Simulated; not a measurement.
# O6Sr2ReDy, r2SCAN: a self-consistent calculation at fixed positions

Program: an electronic-structure code (development build), plane waves with its own PAW datasets. The cell is disordered. It was generated, and needn't be a real material.

## Input

Lengths are in Å, energies in eV and positions fractional. Keys for the starting density, mixing and convergence are left out.

```yaml
crystal:
  lattice:
    - [5.82414, 1.203021, -0.37428]
    - [0.494923, 5.15232, -0.114222]
    - [1.334261, 0.839394, 4.979305]
  atoms:
    - { symbol: O, position: [0.53785, 0.845419, 0.392496] }
    - { symbol: O, position: [0.806344, 0.886688, 0.918324] }
    - { symbol: O, position: [0.638463, 0.691575, 0.11516] }
    - { symbol: O, position: [0.245958, 0.972828, 0.334185] }
    - { symbol: O, position: [0.983352, 0.026173, 0.605042] }
    - { symbol: O, position: [0.263605, 0.342485, 0.568638] }
    - { symbol: Sr, position: [0.9786, 0.685898, 0.327171] }
    - { symbol: Sr, position: [0.323007, 0.90314, 0.841508] }
    - { symbol: Re, position: [0.611951, 0.415964, 0.574145] }
    - { symbol: Dy, position: [0.502139, 0.28195, 0.124629] }
kpoints:
  mp_grid: { grid: [3, 4, 4], shift: [0.5, 0.0, 0.0] }
magnetization:
  spin_polarized: false
scf:
  occupations: { method: gaussian, width: 0.0379 }
  lower_state_search: standard
hamiltonian:
  pseudopotentials: { kind: paw }
  xc: r2scan
basis:
  ecutwfc: 500
```

## Result

- Free energy: -32004.1376 eV per cell, -3200.4138 eV per atom (its zero depends on the PAW datasets)
- Energy extrapolated to zero smearing: -32004.1304 eV per cell
- Valence electrons: 91
- k-points at the start of the run: 26
- Spin: not polarised

Electrons near each atom are the smooth valence density's integral over a sphere (radii in Å: O 0.95, Sr 1.40, Re 1.40, Dy 1.40). The spheres may overlap, only waves up to 11 Å⁻¹ are summed, and the values aren't ionic charges.

| Atom | Electrons |
|---|---|
| O 1 | 5.61 |
| O 2 | 5.50 |
| O 3 | 5.58 |
| O 4 | 5.56 |
| O 5 | 5.47 |
| O 6 | 5.58 |
| Sr 7 | 8.22 |
| Sr 8 | 8.22 |
| Re 9 | 13.51 |
| Dy 10 | 18.00 |

Long-wave Fourier components of the smooth valence density, as its integral over the cell times exp(-iG·r), in electrons:

| h k l | d, Å | Re | Im |
|---|---|---|---|
| 1 0 0 | 5.595 | -24.1 | 2.61 |
| 0 0 1 | 5.064 | -6.00 | -9.73 |
| 0 1 0 | 4.918 | 2.46 | -2.93 |
| 1 1 0 | 4.316 | 5.78 | 7.07 |
| 1 0 1 | 4.155 | -7.84 | 11.8 |
| 1 1 1 | 3.747 | 1.60 | 18.4 |
| 0 1 1 | 3.729 | 6.39 | 3.87 |
| 1 0 -1 | 3.451 | -8.69 | -3.98 |
| 0 1 -1 | 3.357 | 3.62 | -1.74 |
| 1 -1 0 | 3.281 | 14.7 | -22.5 |
| 1 1 -1 | 2.960 | -10.3 | 0.88 |
| 1 -1 1 | 2.803 | -11.3 | 0.13 |
| 2 0 0 | 2.797 | 10.4 | -5.38 |
| 2 1 0 | 2.774 | -7.95 | 3.94 |

This state isn't known to be the ground state.
